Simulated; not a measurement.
# F3CsCa, PBE: a self-consistent calculation at fixed positions

Program: an electronic-structure code (development build), plane waves with its own PAW datasets. The cell is a known structure type with other elements put in, at an estimated volume. It was generated, and needn't be a real material.

## Input

Lengths are in Å, energies in eV and positions fractional. Keys for the starting density, mixing and convergence are left out.

```yaml
crystal:
  lattice:
    - [4.409219, 0.0, 0.0]
    - [0.0, 4.409219, 0.0]
    - [0.0, 0.0, 4.409219]
  atoms:
    - { symbol: F, position: [0.0, 0.5, 0.5] }
    - { symbol: F, position: [0.5, 0.0, 0.5] }
    - { symbol: F, position: [0.5, 0.5, 0.0] }
    - { symbol: Cs, position: [0.0, 0.0, 0.0] }
    - { symbol: Ca, position: [0.5, 0.5, 0.5] }
kpoints:
  mp_grid: { grid: [4, 4, 4], shift: [0.5, 0.5, 0.5] }
magnetization:
  spin_polarized: false
scf:
  occupations: { method: fermi_dirac }
  lower_state_search: "off"
hamiltonian:
  pseudopotentials: { kind: paw }
  xc: pbe
basis:
  ecutwfc: 420
```

## Result

- Free energy: -9921.4917 eV per cell, -1984.2983 eV per atom (its zero depends on the PAW datasets)
- Energy extrapolated to zero smearing: -9921.4917 eV per cell
- Valence electrons: 40
- k-points at the start of the run: 4
- Spin: not polarised

Electrons near each atom are the smooth valence density's integral over a sphere (radii in Å: F 0.96, Cs 1.40, Ca 1.40). The spheres may overlap, only waves up to 11 Å⁻¹ are summed, and the values aren't ionic charges.

| Atom | Electrons |
|---|---|
| F 1 | 6.73 |
| F 2 | 6.73 |
| F 3 | 6.73 |
| Cs 4 | 6.73 |
| Ca 5 | 8.78 |

Long-wave Fourier components of the smooth valence density, as its integral over the cell times exp(-iG·r), in electrons:

| h k l | d, Å | Re | Im |
|---|---|---|---|
| 0 0 1 | 4.409 | -8.42 | 0.00 |
| 0 1 0 | 4.409 | -8.42 | 0.00 |
| 1 0 0 | 4.409 | -8.42 | 0.00 |
| 0 1 1 | 3.118 | 3.42 | 0.00 |
| 0 1 -1 | 3.118 | 3.42 | 0.00 |
| 1 0 1 | 3.118 | 3.42 | 0.00 |
| 1 0 -1 | 3.118 | 3.42 | 0.00 |
| 1 1 0 | 3.118 | 3.42 | 0.00 |
| 1 -1 0 | 3.118 | 3.42 | 0.00 |
| 1 1 1 | 2.546 | 12.1 | 0.00 |
| 1 1 -1 | 2.546 | 12.1 | 0.00 |
| 1 -1 1 | 2.546 | 12.1 | 0.00 |
| 1 -1 -1 | 2.546 | 12.1 | 0.00 |
| 0 0 2 | 2.205 | 18.6 | 0.00 |

This state isn't known to be the ground state.
